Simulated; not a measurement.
# O4C4H2Li2Ir, PBE: a self-consistent calculation at fixed positions

Program: an electronic-structure code (development build), plane waves with its own PAW datasets. The cell is a crystal's, with a point defect. It was generated, and needn't be a real material.

## Input

Lengths are in Å, energies in eV and positions fractional. Keys for the starting density, mixing and convergence are left out.

```yaml
crystal:
  lattice:
    - [3.619587, -0.030153, -0.016235]
    - [1.005242, 5.086558, -0.019102]
    - [0.427454, 1.719105, 7.352493]
  atoms:
    - { symbol: O, position: [0.90331, 0.817225, 0.717243] }
    - { symbol: O, position: [0.100289, 0.187457, 0.28088] }
    - { symbol: O, position: [0.596634, 0.270951, 0.644109] }
    - { symbol: O, position: [0.408046, 0.73184, 0.355463] }
    - { symbol: C, position: [0.798978, 0.060097, 0.749756] }
    - { symbol: C, position: [0.204036, 0.935171, 0.248201] }
    - { symbol: C, position: [0.914626, 0.105315, 0.932765] }
    - { symbol: C, position: [0.081779, 0.890914, 0.07263] }
    - { symbol: H, position: [0.857065, 0.322853, 0.945591] }
    - { symbol: H, position: [0.141515, 0.677239, 0.053298] }
    - { symbol: Li, position: [0.448852, 0.679594, 0.623047] }
    - { symbol: Li, position: [0.553422, 0.320023, 0.378721] }
    - { symbol: Ir, position: [0.348424, 0.380603, 0.96374] }
kpoints:
  mp_grid: { grid: [5, 4, 3], shift: [0.5, 0.5, 0.0] }
magnetization:
  spin_polarized: false
scf:
  occupations: { method: fermi_dirac }
  lower_state_search: "off"
hamiltonian:
  pseudopotentials: { kind: paw }
  xc: pbe
basis:
  ecutwfc: 420
```

## Result

- Free energy: -15646.1556 eV per cell, -1203.5504 eV per atom (its zero depends on the PAW datasets)
- Energy extrapolated to zero smearing: -15646.0746 eV per cell
- Valence electrons: 65
- k-points at the start of the run: 30
- Spin: not polarised

Electrons near each atom are the smooth valence density's integral over a sphere (radii in Å: O 0.95, C 1.06, H 0.66, Li 1.40, Ir 1.40). The spheres may overlap, only waves up to 11 Å⁻¹ are summed, and the values aren't ionic charges.

| Atom | Electrons |
|---|---|
| O 1 | 5.85 |
| O 2 | 5.80 |
| O 3 | 5.88 |
| O 4 | 5.90 |
| C 5 | 5.11 |
| C 6 | 5.07 |
| C 7 | 4.47 |
| C 8 | 4.45 |
| H 9 | 0.90 |
| H 10 | 0.87 |
| Li 11 | 3.11 |
| Li 12 | 3.05 |
| Ir 13 | 15.86 |

Long-wave Fourier components of the smooth valence density, as its integral over the cell times exp(-iG·r), in electrons:

| h k l | d, Å | Re | Im |
|---|---|---|---|
| 0 0 1 | 7.359 | 10.2 | 3.32 |
| 0 1 0 | 4.964 | 0.85 | -9.26 |
| 0 1 1 | 4.627 | -1.97 | -11.1 |
| 0 1 -1 | 3.743 | -5.77 | -5.90 |
| 0 0 2 | 3.680 | -1.14 | 4.90 |
| 1 0 0 | 3.557 | -3.70 | -9.30 |
| 0 1 2 | 3.337 | -8.12 | -10.5 |
| 1 0 1 | 3.212 | -7.65 | -9.84 |
| 1 0 -1 | 3.192 | 16.6 | -7.15 |
| 1 1 0 | 3.173 | 13.6 | 10.5 |
| 1 1 1 | 3.088 | -18.8 | 10.0 |
| 1 1 -1 | 2.766 | 13.9 | 9.07 |
| 0 1 -2 | 2.681 | -13.7 | -2.51 |
| 1 -1 0 | 2.673 | 12.5 | 1.79 |

This state isn't known to be the ground state.
